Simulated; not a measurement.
# SnSe2, PBE: a self-consistent calculation at fixed positions

Program: an electronic-structure code (development build), plane waves with its own PAW datasets. The cell matches entry 1548806 of the Crystallography Open Database, at 1.040 times its volume per atom.

## Input

Lengths are in Å, energies in eV and positions fractional. Keys for the starting density, mixing and convergence are left out.

```yaml
crystal:
  lattice:
    - [3.857236, 0.0, 0.0]
    - [-1.928618, 3.340466, 0.0]
    - [0.0, 0.0, 6.208864]
  atoms:
    - { symbol: Sn, position: [0.0, 0.0, 0.0] }
    - { symbol: Se, position: [0.3333, 0.6667, 0.249] }
    - { symbol: Se, position: [0.6667, 0.3333, 0.751] }
kpoints:
  mp_grid: { grid: [5, 5, 3], shift: [0.0, 0.0, 0.5] }
magnetization:
  spin_polarized: false
scf:
  occupations: { method: gaussian, width: 0.0267 }
  lower_state_search: "off"
hamiltonian:
  pseudopotentials: { kind: paw }
  xc: pbe
basis:
  ecutwfc: 420
```

## Result

- Free energy: -16963.3251 eV per cell, -5654.4417 eV per atom (its zero depends on the PAW datasets)
- Energy extrapolated to zero smearing: -16963.3251 eV per cell
- Valence electrons: 46
- k-points at the start of the run: 24
- Spin: not polarised

Electrons near each atom are the smooth valence density's integral over a sphere (radii in Å: Sn 1.40, Se 1.40). The spheres may overlap, only waves up to 11 Å⁻¹ are summed, and the values aren't ionic charges.

| Atom | Electrons |
|---|---|
| Sn 1 | 12.21 |
| Se 2 | 15.00 |
| Se 3 | 15.00 |

Long-wave Fourier components of the smooth valence density, as its integral over the cell times exp(-iG·r), in electrons:

| h k l | d, Å | Re | Im |
|---|---|---|---|
| 0 0 1 | 6.209 | 12.1 | 0.00 |
| 0 1 0 | 3.341 | -2.81 | 0.00 |
| 1 0 0 | 3.341 | -2.81 | 0.00 |
| 1 -1 0 | 3.341 | -2.83 | 0.00 |
| 0 0 2 | 3.104 | -13.8 | 0.00 |
| 0 1 1 | 2.942 | 26.5 | 0.00 |
| 0 1 -1 | 2.942 | -10.8 | 0.00 |
| 1 0 1 | 2.942 | -10.8 | 0.00 |
| 1 0 -1 | 2.942 | 26.5 | 0.00 |
| 1 -1 1 | 2.942 | 26.5 | 0.00 |
| 1 -1 -1 | 2.942 | -10.8 | 0.00 |
| 0 1 2 | 2.274 | 15.2 | 0.00 |
| 0 1 -2 | 2.274 | 14.6 | 0.00 |
| 1 0 2 | 2.274 | 14.6 | 0.00 |

This state isn't known to be the ground state.
